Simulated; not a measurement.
# Pt4In2Sr4, a composed functional: a self-consistent calculation at fixed positions

Program: an electronic-structure code (development build), plane waves with its own PAW datasets. The cell is strained, with displaced atoms. It was generated, and needn't be a real material.

## Input

Lengths are in Å, energies in eV and positions fractional. Keys for the starting density, mixing and convergence are left out.

```yaml
crystal:
  lattice:
    - [5.041113, 2.973394, -0.062274]
    - [5.046519, -2.982661, -0.049157]
    - [1.946266, 0.015997, -7.987527]
  atoms:
    - { symbol: Pt, position: [0.315224, 0.964741, 0.988663] }
    - { symbol: Pt, position: [0.998262, 0.73749, 0.534972] }
    - { symbol: Pt, position: [0.749902, 0.962791, 0.022347] }
    - { symbol: Pt, position: [0.997216, 0.293238, 0.506413] }
    - { symbol: In, position: [0.162571, 0.85942, 0.713103] }
    - { symbol: In, position: [0.870002, 0.227741, 0.284194] }
    - { symbol: Sr, position: [0.470492, 0.198875, 0.607485] }
    - { symbol: Sr, position: [0.796382, 0.455, 0.830594] }
    - { symbol: Sr, position: [0.432469, 0.770654, 0.349797] }
    - { symbol: Sr, position: [0.229854, 0.53709, 0.170621] }
kpoints:
  mp_grid: { grid: [4, 4, 3], shift: [0.5, 0.5, 0.0] }
magnetization:
  spin_polarized: false
scf:
  occupations: { method: fermi_dirac, width: 0.0107 }
  lower_state_search: "off"
hamiltonian:
  pseudopotentials: { kind: paw }
  xc:
    exchange: { pbe: { weight: 1.0, kappa: 0.854, mu: 0.2255 } }
    correlation: pbe
basis:
  ecutwfc: 420
```

## Result

- Free energy: -75540.4635 eV per cell, -7554.0464 eV per atom (its zero depends on the PAW datasets)
- Energy extrapolated to zero smearing: -75540.4628 eV per cell
- Valence electrons: 138
- k-points at the start of the run: 24
- Spin: not polarised

Electrons near each atom are the smooth valence density's integral over a sphere (radii in Å: Pt 1.40, In 1.40, Sr 1.40). The spheres may overlap, only waves up to 11 Å⁻¹ are summed, and the values aren't ionic charges.

| Atom | Electrons |
|---|---|
| Pt 1 | 16.95 |
| Pt 2 | 17.27 |
| Pt 3 | 16.88 |
| Pt 4 | 17.35 |
| In 5 | 11.90 |
| In 6 | 11.84 |
| Sr 7 | 8.19 |
| Sr 8 | 8.15 |
| Sr 9 | 8.27 |
| Sr 10 | 8.17 |

Long-wave Fourier components of the smooth valence density, as its integral over the cell times exp(-iG·r), in electrons:

| h k l | d, Å | Re | Im |
|---|---|---|---|
| 0 0 1 | 7.965 | -8.51 | 1.46 |
| 0 1 0 | 5.093 | 21.5 | 5.04 |
| 1 0 0 | 5.080 | 26.0 | -4.18 |
| 1 1 0 | 4.887 | 6.72 | -7.75 |
| 1 1 1 | 4.718 | -4.44 | -2.59 |
| 1 0 1 | 4.566 | -21.3 | 7.22 |
| 0 1 1 | 4.557 | 15.6 | 11.8 |
| 0 1 -1 | 4.066 | 28.6 | 3.24 |
| 1 0 -1 | 4.047 | -30.7 | 0.15 |
| 0 0 2 | 3.983 | 27.8 | -9.07 |
| 1 1 -1 | 3.771 | -2.14 | 2.72 |
| 1 1 2 | 3.547 | 5.49 | 10.9 |
| 1 0 2 | 3.357 | -0.06 | -2.75 |
| 0 1 2 | 3.347 | 21.8 | -0.01 |

This state isn't known to be the ground state.
